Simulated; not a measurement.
# In4Au2Ca2, PBE: a self-consistent calculation at fixed positions

Program: an electronic-structure code (development build), plane waves with its own PAW datasets. The cell is disordered. It was generated, and needn't be a real material.

## Input

Lengths are in Å, energies in eV and positions fractional. Keys for the starting density, mixing and convergence are left out.

```yaml
crystal:
  lattice:
    - [5.956074, 0.081833, -0.085351]
    - [-0.109745, 5.900419, -0.605621]
    - [0.41687, 0.592062, 5.818448]
  atoms:
    - { symbol: In, position: [0.16902, 0.597775, 0.093037] }
    - { symbol: In, position: [0.357747, 0.968152, 0.831812] }
    - { symbol: In, position: [0.99977, 0.145533, 0.131271] }
    - { symbol: In, position: [0.47533, 0.681915, 0.446135] }
    - { symbol: Au, position: [0.196639, 0.29948, 0.534003] }
    - { symbol: Au, position: [0.730865, 0.768514, 0.031036] }
    - { symbol: Ca, position: [0.963288, 0.8166, 0.544384] }
    - { symbol: Ca, position: [0.717371, 0.338037, 0.746237] }
kpoints:
  mp_grid: { grid: [3, 3, 3], shift: [0.0, 0.0, 0.0] }
magnetization:
  spin_polarized: false
scf:
  occupations: { method: tetrahedron }
  lower_state_search: "off"
hamiltonian:
  pseudopotentials: { kind: paw }
  xc: pbe
basis:
  ecutwfc: 420
```

## Result

- Free energy: -52325.1201 eV per cell, -6540.6400 eV per atom (its zero depends on the PAW datasets)
- Valence electrons: 110
- k-points at the start of the run: 14
- Spin: not polarised

Electrons near each atom are the smooth valence density's integral over a sphere (radii in Å: In 1.40, Au 1.40, Ca 1.40). The spheres may overlap, only waves up to 11 Å⁻¹ are summed, and the values aren't ionic charges.

| Atom | Electrons |
|---|---|
| In 1 | 11.49 |
| In 2 | 11.58 |
| In 3 | 11.52 |
| In 4 | 11.56 |
| Au 5 | 17.84 |
| Au 6 | 17.86 |
| Ca 7 | 8.52 |
| Ca 8 | 8.45 |

Long-wave Fourier components of the smooth valence density, as its integral over the cell times exp(-iG·r), in electrons:

| h k l | d, Å | Re | Im |
|---|---|---|---|
| 1 0 0 | 5.947 | 8.40 | -9.21 |
| 0 1 0 | 5.932 | -0.18 | 11.1 |
| 0 0 1 | 5.853 | 3.61 | 2.51 |
| 1 0 1 | 4.299 | 3.28 | 7.23 |
| 1 -1 0 | 4.207 | 17.7 | 16.7 |
| 1 1 0 | 4.193 | -13.8 | -10.5 |
| 0 1 -1 | 4.171 | 0.56 | 8.78 |
| 0 1 1 | 4.162 | 17.8 | 19.3 |
| 1 0 -1 | 4.055 | 3.36 | 26.4 |
| 1 -1 1 | 3.487 | 9.41 | -12.3 |
| 1 1 1 | 3.475 | 1.10 | -3.40 |
| 1 -1 -1 | 3.349 | -27.7 | 6.90 |
| 1 1 -1 | 3.346 | -7.66 | 3.19 |
| 2 0 0 | 2.974 | -11.4 | -6.53 |

This state isn't known to be the ground state.
